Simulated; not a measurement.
# SeO4Zn, PBE: a self-consistent calculation at fixed positions

Program: an electronic-structure code (development build), plane waves with its own PAW datasets. The cell is a known structure type with other elements put in, at an estimated volume. It was generated, and needn't be a real material.

## Input

Lengths are in Å, energies in eV and positions fractional. Keys for the starting density, mixing and convergence are left out.

```yaml
crystal:
  lattice:
    - [0.0, 3.630907, 3.630907]
    - [3.630907, 0.0, 3.630907]
    - [3.630907, 3.630907, 0.0]
  atoms:
    - { symbol: Se, position: [0.0, 0.0, 0.0] }
    - { symbol: O, position: [0.88, 0.88, 0.88] }
    - { symbol: O, position: [0.88, 0.88, 0.36] }
    - { symbol: O, position: [0.36, 0.88, 0.88] }
    - { symbol: O, position: [0.88, 0.36, 0.88] }
    - { symbol: Zn, position: [0.75, 0.75, 0.75] }
kpoints:
  mp_grid: { grid: [4, 4, 4], shift: [0.0, 0.0, 0.0] }
magnetization:
  spin_polarized: false
scf:
  occupations: { method: methfessel_paxton, width: 0.1201 }
  lower_state_search: "off"
hamiltonian:
  pseudopotentials: { kind: paw }
  xc: pbe
basis:
  ecutwfc: 420
```

## Result

- Free energy: -11046.8137 eV per cell, -1841.1356 eV per atom (its zero depends on the PAW datasets)
- Energy extrapolated to zero smearing: -11046.8137 eV per cell
- Valence electrons: 52
- k-points at the start of the run: 8
- Spin: not polarised

Electrons near each atom are the smooth valence density's integral over a sphere (radii in Å: Se 1.40, O 0.95, Zn 1.40). The spheres may overlap, only waves up to 11 Å⁻¹ are summed, and the values aren't ionic charges.

| Atom | Electrons |
|---|---|
| Se 1 | 20.97 |
| O 2 | 6.24 |
| O 3 | 6.24 |
| O 4 | 6.24 |
| O 5 | 6.24 |
| Zn 6 | 15.17 |

Long-wave Fourier components of the smooth valence density, as the integral over the cell of the density times exp(-iG·r), in electrons:

| h k l | d, Å | Re | Im |
|---|---|---|---|
| 0 0 1 | 4.193 | 20.5 | 16.4 |
| 0 1 0 | 4.193 | 20.5 | 16.4 |
| 1 0 0 | 4.193 | 20.5 | 16.4 |
| 1 1 1 | 4.193 | 20.5 | -16.4 |
| 0 1 1 | 3.631 | 3.77 | 0.00 |
| 1 0 1 | 3.631 | 3.77 | 0.00 |
| 1 1 0 | 3.631 | 3.77 | 0.00 |
| 0 1 -1 | 2.567 | 17.2 | 0.00 |
| 1 0 -1 | 2.567 | 17.2 | 0.00 |
| 1 1 2 | 2.567 | 17.2 | 0.00 |
| 1 2 1 | 2.567 | 17.2 | 0.00 |
| 1 -1 0 | 2.567 | 17.2 | 0.00 |
| 2 1 1 | 2.567 | 17.2 | 0.00 |
| 0 1 2 | 2.189 | 3.73 | -1.86 |

This state isn't known to be the ground state.
